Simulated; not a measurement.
# Mo2Zn2O8, r2SCAN: a self-consistent calculation at fixed positions

Program: an electronic-structure code (development build), plane waves with its own PAW datasets. The cell is strained, with displaced atoms. It was generated, and needn't be a real material.

## Input

Lengths are in Å, energies in eV and positions fractional. Keys for the starting density, mixing and convergence are left out.

```yaml
crystal:
  lattice:
    - [4.651411, 0.049352, 0.01406]
    - [0.060277, 5.876238, 0.026698]
    - [-0.011664, 0.0225, 4.838393]
  atoms:
    - { symbol: Mo, position: [0.008834, 0.812643, 0.245266] }
    - { symbol: Mo, position: [0.009196, 0.18681, 0.753255] }
    - { symbol: Zn, position: [0.502666, 0.703553, 0.745554] }
    - { symbol: Zn, position: [0.499291, 0.315814, 0.260635] }
    - { symbol: O, position: [0.254074, 0.62693, 0.400535] }
    - { symbol: O, position: [0.746479, 0.625252, 0.103375] }
    - { symbol: O, position: [0.742937, 0.373169, 0.606859] }
    - { symbol: O, position: [0.260729, 0.371149, 0.900649] }
    - { symbol: O, position: [0.784324, 0.901499, 0.563517] }
    - { symbol: O, position: [0.214465, 0.894003, 0.93405] }
    - { symbol: O, position: [0.214254, 0.109786, 0.444156] }
    - { symbol: O, position: [0.783966, 0.112687, 0.060772] }
kpoints:
  mp_grid: { grid: [4, 3, 4], shift: [0.0, 0.5, 0.5] }
magnetization:
  spin_polarized: false
scf:
  occupations: { method: cold, width: 0.0788 }
  lower_state_search: "off"
hamiltonian:
  pseudopotentials: { kind: paw }
  xc: r2scan
basis:
  ecutwfc: 500
```

## Result

- Free energy: -21137.9232 eV per cell, -1761.4936 eV per atom (its zero depends on the PAW datasets)
- Energy extrapolated to zero smearing: -21137.9232 eV per cell
- Valence electrons: 100
- k-points at the start of the run: 24
- Spin: not polarised

Electrons near each atom are the smooth valence density's integral over a sphere (radii in Å: Mo 1.40, Zn 1.40, O 0.95). The spheres may overlap, only waves up to 11 Å⁻¹ are summed, and the values aren't ionic charges.

| Atom | Electrons |
|---|---|
| Mo 1 | 13.95 |
| Mo 2 | 14.10 |
| Zn 3 | 11.48 |
| Zn 4 | 11.44 |
| O 5 | 5.83 |
| O 6 | 5.74 |
| O 7 | 5.78 |
| O 8 | 5.78 |
| O 9 | 5.78 |
| O 10 | 5.84 |
| O 11 | 5.82 |
| O 12 | 5.80 |

Long-wave Fourier components of the smooth valence density, as the integral over the cell of the density times exp(-iG·r), in electrons:

| h k l | d, Å | Re | Im |
|---|---|---|---|
| 0 1 0 | 5.875 | 3.45 | -0.17 |
| 0 0 1 | 4.838 | -0.45 | 0.54 |
| 1 0 0 | 4.651 | 4.43 | -0.92 |
| 0 1 1 | 3.752 | 3.37 | 1.78 |
| 0 1 -1 | 3.718 | -2.94 | -1.19 |
| 1 1 0 | 3.684 | 17.0 | -0.62 |
| 1 -1 0 | 3.610 | 16.8 | -0.15 |
| 1 0 1 | 3.354 | 1.08 | 0.06 |
| 1 0 -1 | 3.352 | 1.19 | 0.29 |
| 1 1 1 | 2.940 | 27.6 | -1.80 |
| 0 2 0 | 2.938 | -19.3 | 1.27 |
| 1 1 -1 | 2.922 | -28.1 | 1.09 |
| 1 -1 -1 | 2.901 | 27.2 | -0.20 |
| 1 -1 1 | 2.886 | -27.1 | -0.18 |

This state isn't known to be the ground state.
